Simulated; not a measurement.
# CaBr2H2, a composed functional: a self-consistent calculation at fixed positions

Program: an electronic-structure code (development build), plane waves with its own PAW datasets. The cell is a known structure type with other elements put in, at an estimated volume. It was generated, and needn't be a real material.

## Input

Lengths are in Å, energies in eV and positions fractional. Keys for the starting density, mixing and convergence are left out.

```yaml
crystal:
  lattice:
    - [2.185666, 3.785683, 0.0]
    - [-2.185666, 3.785683, 0.0]
    - [0.0, 0.0, 5.939402]
  atoms:
    - { symbol: Ca, position: [0.0, 0.0, 0.0] }
    - { symbol: Br, position: [0.33333, 0.33334, 0.233] }
    - { symbol: Br, position: [0.66667, 0.66666, 0.767] }
    - { symbol: H, position: [0.33333, 0.33334, 0.437] }
    - { symbol: H, position: [0.66667, 0.66666, 0.563] }
kpoints:
  mp_grid: { grid: [5, 5, 3], shift: [0.0, 0.0, 0.0] }
magnetization:
  spin_polarized: false
scf:
  occupations: { method: gaussian, width: 0.0986 }
  lower_state_search: "off"
hamiltonian:
  pseudopotentials: { kind: paw }
  xc: { exchange: r2scan, correlation: pbe }
basis:
  ecutwfc: 500
```

## Result

- Free energy: -7435.0133 eV per cell, -1487.0027 eV per atom (its zero depends on the PAW datasets)
- Energy extrapolated to zero smearing: -7435.0024 eV per cell
- Valence electrons: 26
- k-points at the start of the run: 12
- Spin: not polarised

Electrons near each atom are the smooth valence density's integral over a sphere (radii in Å: Ca 1.40, Br 1.40, H 0.66). The spheres may overlap, only waves up to 11 Å⁻¹ are summed, and the values aren't ionic charges.

| Atom | Electrons |
|---|---|
| Ca 1 | 8.58 |
| Br 2 | 6.57 |
| Br 3 | 6.57 |
| H 4 | 0.96 |
| H 5 | 0.96 |

Long-wave Fourier components of the smooth valence density, as its integral over the cell times exp(-iG·r), in electrons:

| h k l | d, Å | Re | Im |
|---|---|---|---|
| 0 0 1 | 5.939 | 7.89 | 0.00 |
| 1 1 0 | 3.786 | 1.99 | 0.00 |
| 0 1 0 | 3.786 | 1.99 | 0.00 |
| 1 0 0 | 3.786 | 1.99 | 0.00 |
| 1 1 1 | 3.192 | 11.9 | 0.00 |
| 1 1 -1 | 3.192 | 0.40 | 0.00 |
| 0 1 1 | 3.192 | 0.40 | 0.00 |
| 0 1 -1 | 3.192 | 11.9 | 0.00 |
| 1 0 1 | 3.192 | 0.40 | 0.00 |
| 1 0 -1 | 3.192 | 11.9 | 0.00 |
| 0 0 2 | 2.970 | 0.72 | 0.00 |
| 1 1 2 | 2.337 | 5.55 | 0.00 |
| 1 1 -2 | 2.337 | 5.71 | 0.00 |
| 0 1 2 | 2.337 | 5.71 | 0.00 |

This state isn't known to be the ground state.
